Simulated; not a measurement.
# Pd, PBE: a self-consistent calculation at fixed positions

Program: an electronic-structure code (development build), plane waves with its own PAW datasets. The system is an isolated atom, molecule or cluster in a periodic box.

## Input

Lengths are in Å, energies in eV and positions fractional. Keys for the starting density, mixing and convergence are left out.

```yaml
crystal:
  lattice:
    - [7.544182, 0.0, 0.0]
    - [0.0, 5.801094, 0.0]
    - [0.0, 0.0, 7.452419]
  atoms:
    - { symbol: Pd, position: [0.731936, 0.593244, 0.349259] }
kpoints:
  mp_grid: { grid: [1, 1, 1], shift: [0.0, 0.0, 0.0] }
magnetization:
  spin_polarized: false
scf:
  occupations: { method: fermi_dirac }
  lower_state_search: "off"
hamiltonian:
  pseudopotentials: { kind: paw }
  xc: pbe
basis:
  ecutwfc: 420
```

## Result

- Free energy: -6969.2069 eV per cell, -6969.2069 eV per atom (its zero depends on the PAW datasets)
- Energy extrapolated to zero smearing: -6969.1468 eV per cell
- Valence electrons: 18
- k-points at the start of the run: 1
- Spin: not polarised

Electrons near each atom are the smooth valence density's integral over a sphere (radii in Å: Pd 1.40). The spheres may overlap, only waves up to 11 Å⁻¹ are summed, and the values aren't ionic charges.

| Atom | Electrons |
|---|---|
| Pd 1 | 16.95 |

Long-wave Fourier components of the smooth valence density, as its integral over the cell times exp(-iG·r), in electrons:

| h k l | d, Å | Re | Im |
|---|---|---|---|
| 1 0 0 | 7.544 | -1.89 | 16.6 |
| 0 0 1 | 7.452 | -9.74 | -13.5 |
| 0 1 0 | 5.801 | -13.2 | 8.77 |
| 1 0 1 | 5.302 | 13.6 | -7.59 |
| 1 0 -1 | 5.302 | -11.5 | -10.5 |
| 1 1 0 | 4.599 | -6.75 | -13.2 |
| 1 -1 0 | 4.599 | 9.55 | -11.4 |
| 0 1 1 | 4.578 | 13.8 | 5.23 |
| 0 1 -1 | 4.578 | 0.56 | -14.8 |
| 1 1 1 | 3.914 | -6.34 | 12.3 |
| 1 1 -1 | 3.914 | 13.7 | 2.09 |
| 1 -1 1 | 3.914 | -13.8 | -1.05 |
| 1 -1 -1 | 3.914 | 3.40 | 13.5 |
| 2 0 0 | 3.772 | -13.3 | -3.08 |

This state isn't known to be the ground state.
